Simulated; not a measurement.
# O16Be12Sr4, a composed functional: a self-consistent calculation at fixed positions

Program: an electronic-structure code (development build), plane waves with its own PAW datasets. The cell is a crystal's, with a point defect. It was generated, and needn't be a real material. It carries a charge of -1 e.

## Input

Lengths are in Å, energies in eV and positions fractional. Keys for the starting density, mixing and convergence are left out.

```yaml
crystal:
  lattice:
    - [6.794385, 3.99541, 0.028196]
    - [-2.255413, 3.97916, 0.032606]
    - [-0.004284, 0.070678, 8.84058]
  atoms:
    - { symbol: O, position: [0.341517, 0.987407, 0.250522] }
    - { symbol: O, position: [0.836539, 0.507584, 0.245853] }
    - { symbol: O, position: [0.169275, 0.495226, 0.755483] }
    - { symbol: O, position: [0.667789, 0.001263, 0.754905] }
    - { symbol: O, position: [0.004018, 0.005415, 0.004569] }
    - { symbol: Be, position: [0.511045, 0.491949, 0.001523] }
    - { symbol: Be, position: [0.997133, 0.00395, 0.506999] }
    - { symbol: Be, position: [0.496453, 0.503696, 0.498813] }
    - { symbol: O, position: [0.325565, 0.662946, 0.00651] }
    - { symbol: O, position: [0.824445, 0.172773, 0.997646] }
    - { symbol: Be, position: [0.167889, 0.177783, 0.504618] }
    - { symbol: O, position: [0.663888, 0.662017, 0.502776] }
    - { symbol: O, position: [0.997804, 0.665365, 0.99743] }
    - { symbol: O, position: [0.504557, 0.155317, 0.001855] }
    - { symbol: O, position: [0.340816, 0.668841, 0.489855] }
    - { symbol: O, position: [0.840779, 0.16369, 0.500063] }
    - { symbol: O, position: [0.166543, 0.183259, 0.996159] }
    - { symbol: O, position: [0.672006, 0.652051, 0.005231] }
    - { symbol: O, position: [0.997988, 0.653009, 0.5056] }
    - { symbol: O, position: [0.501627, 0.175654, 0.499959] }
    - { symbol: Sr, position: [0.172619, 0.494283, 0.251499] }
    - { symbol: Sr, position: [0.669053, 0.009766, 0.255053] }
    - { symbol: Sr, position: [0.33339, 0.002941, 0.747359] }
    - { symbol: Sr, position: [0.831139, 0.498327, 0.750711] }
    - { symbol: Be, position: [0.168316, 0.499539, 0.56923] }
    - { symbol: Be, position: [0.664407, 0.002435, 0.567356] }
    - { symbol: Be, position: [0.168581, 0.504474, 0.921883] }
    - { symbol: Be, position: [0.669069, 0.995314, 0.924279] }
    - { symbol: Be, position: [0.338741, 0.992531, 0.071375] }
    - { symbol: Be, position: [0.822502, 0.486177, 0.073143] }
    - { symbol: Be, position: [0.334724, 0.009878, 0.433323] }
    - { symbol: Be, position: [0.832308, 0.519013, 0.42652] }
kpoints:
  mp_grid: { grid: [3, 4, 2], shift: [0.5, 0.5, 0.5] }
magnetization:
  spin_polarized: false
scf:
  occupations: { method: fermi_dirac }
  lower_state_search: "off"
hamiltonian:
  pseudopotentials: { kind: paw }
  xc:
    exchange: { pbe: { weight: 1.0, kappa: 0.903, mu: 0.2713 } }
    correlation: pbesol
total_charge: -1
basis:
  ecutwfc: 420
```

## Result

- Free energy: -24654.2963 eV per cell, -770.4468 eV per atom (its zero depends on the PAW datasets)
- Energy extrapolated to zero smearing: -24654.1808 eV per cell
- Valence electrons: 161
- k-points at the start of the run: 12
- Spin: not polarised

Electrons near each atom are the smooth valence density's integral over a sphere (radii in Å: O 0.95, Be 1.31, Sr 1.40). The spheres may overlap, only waves up to 11 Å⁻¹ are summed, and the values aren't ionic charges.

| Atom | Electrons |
|---|---|
| O 1 | 5.83 |
| O 2 | 5.86 |
| O 3 | 5.86 |
| O 4 | 5.86 |
| O 5 | 5.63 |
| Be 6 | 4.75 |
| Be 7 | 4.61 |
| Be 8 | 5.70 |
| O 9 | 5.90 |
| O 10 | 5.86 |
| Be 11 | 3.02 |
| O 12 | 5.94 |
| O 13 | 5.81 |
| O 14 | 5.93 |
| O 15 | 5.94 |
| O 16 | 5.93 |
| O 17 | 5.85 |
| O 18 | 5.98 |
| O 19 | 5.90 |
| O 20 | 5.95 |
| Sr 21 | 8.16 |
| Sr 22 | 8.13 |
| Sr 23 | 8.18 |
| Sr 24 | 8.12 |
| Be 25 | 4.13 |
| Be 26 | 4.39 |
| Be 27 | 5.33 |
| Be 28 | 5.00 |
| Be 29 | 4.58 |
| Be 30 | 5.33 |
| Be 31 | 4.30 |
| Be 32 | 4.56 |

Long-wave Fourier components of the smooth valence density, as the integral over the cell of the density times exp(-iG·r), in electrons:

| h k l | d, Å | Re | Im |
|---|---|---|---|
| 0 0 1 | 8.840 | 7.77 | -0.26 |
| 1 0 0 | 7.881 | 1.61 | 3.78 |
| 1 0 1 | 5.903 | 6.03 | -1.87 |
| 1 0 -1 | 5.862 | 6.56 | -3.88 |
| 0 1 0 | 4.573 | 0.59 | 1.80 |
| 0 0 2 | 4.420 | 25.7 | 0.24 |
| 0 1 1 | 4.085 | 6.02 | -3.27 |
| 0 1 -1 | 4.038 | 4.07 | -3.66 |
| 1 1 0 | 3.983 | -17.3 | 3.14 |
| 2 0 0 | 3.941 | -17.6 | 3.54 |
| 1 -1 0 | 3.928 | -23.2 | 0.61 |
| 1 0 2 | 3.866 | 2.47 | 3.40 |
| 1 0 -2 | 3.844 | 1.42 | 4.05 |
| 1 1 1 | 3.653 | 1.45 | -3.52 |

This state isn't known to be the ground state.
